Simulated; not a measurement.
# NaO2Rh, HSE06: a self-consistent calculation at fixed positions

Program: an electronic-structure code (development build), plane waves with its own PAW datasets. The cell is strained, with displaced atoms. It was generated, and needn't be a real material.

## Input

Lengths are in Å, energies in eV and positions fractional. Keys for the starting density, mixing and convergence are left out.

```yaml
crystal:
  lattice:
    - [3.120739, 0.034265, -0.012061]
    - [-1.530695, 2.536806, 0.015937]
    - [-0.03994, -1.683505, 4.913271]
  atoms:
    - { symbol: Na, position: [0.993151, 0.984728, 0.996556] }
    - { symbol: O, position: [0.245071, 0.502317, 0.741612] }
    - { symbol: O, position: [0.798799, 0.535769, 0.255476] }
    - { symbol: Rh, position: [0.508581, 0.964038, 0.503083] }
kpoints:
  mp_grid: { grid: [3, 3, 1], shift: [0, 0, 0] }
magnetization:
  spin_polarized: false
scf:
  occupations: { method: gaussian, width: 0.1143 }
hamiltonian:
  pseudopotentials: { kind: paw }
  xc: hse06
basis:
  ecutwfc: 420
```

## Result

The hybrid ran on the mesh above. Its free energy and density were then corrected to a 7×7×4 mesh, by adding the change that a PBE run showed between the two meshes.

- Free energy: -9024.7466 eV per cell, -2256.1866 eV per atom (its zero depends on the PAW datasets)
- Valence electrons: 38
- k-points at the start of the run: 5
- Spin: not polarised

Electrons near each atom are the smooth valence density's integral over a sphere (radii in Å: Na 1.40, O 0.95, Rh 1.40). The spheres may overlap, only waves up to 11 Å⁻¹ are summed, and the values aren't ionic charges.

| Atom | Electrons |
|---|---|
| Na 1 | 9.06 |
| O 2 | 5.73 |
| O 3 | 5.70 |
| Rh 4 | 16.44 |

Long-wave Fourier components of the smooth valence density, as the integral over the cell of the density times exp(-iG·r), in electrons:

| h k l | d, Å | Re | Im |
|---|---|---|---|
| 0 0 1 | 4.920 | -6.57 | 0.42 |
| 1 0 0 | 2.645 | -1.78 | 0.61 |
| 1 -1 0 | 2.600 | -3.19 | 2.23 |
| 1 0 -1 | 2.529 | 7.52 | 0.97 |
| 0 1 -1 | 2.513 | -3.03 | -1.63 |
| 1 -1 1 | 2.474 | 6.86 | -2.74 |
| 0 0 2 | 2.460 | 7.25 | -0.22 |
| 0 1 0 | 2.419 | 6.94 | 3.42 |
| 1 0 1 | 2.171 | 19.6 | -1.03 |
| 1 -1 -1 | 2.156 | 19.4 | -2.52 |
| 0 1 -2 | 2.092 | 18.7 | 1.28 |
| 1 0 -2 | 1.991 | -1.95 | 0.19 |
| 1 -1 2 | 1.956 | -0.10 | 1.99 |
| 0 1 1 | 1.939 | -0.28 | -0.80 |

This state isn't known to be the ground state.
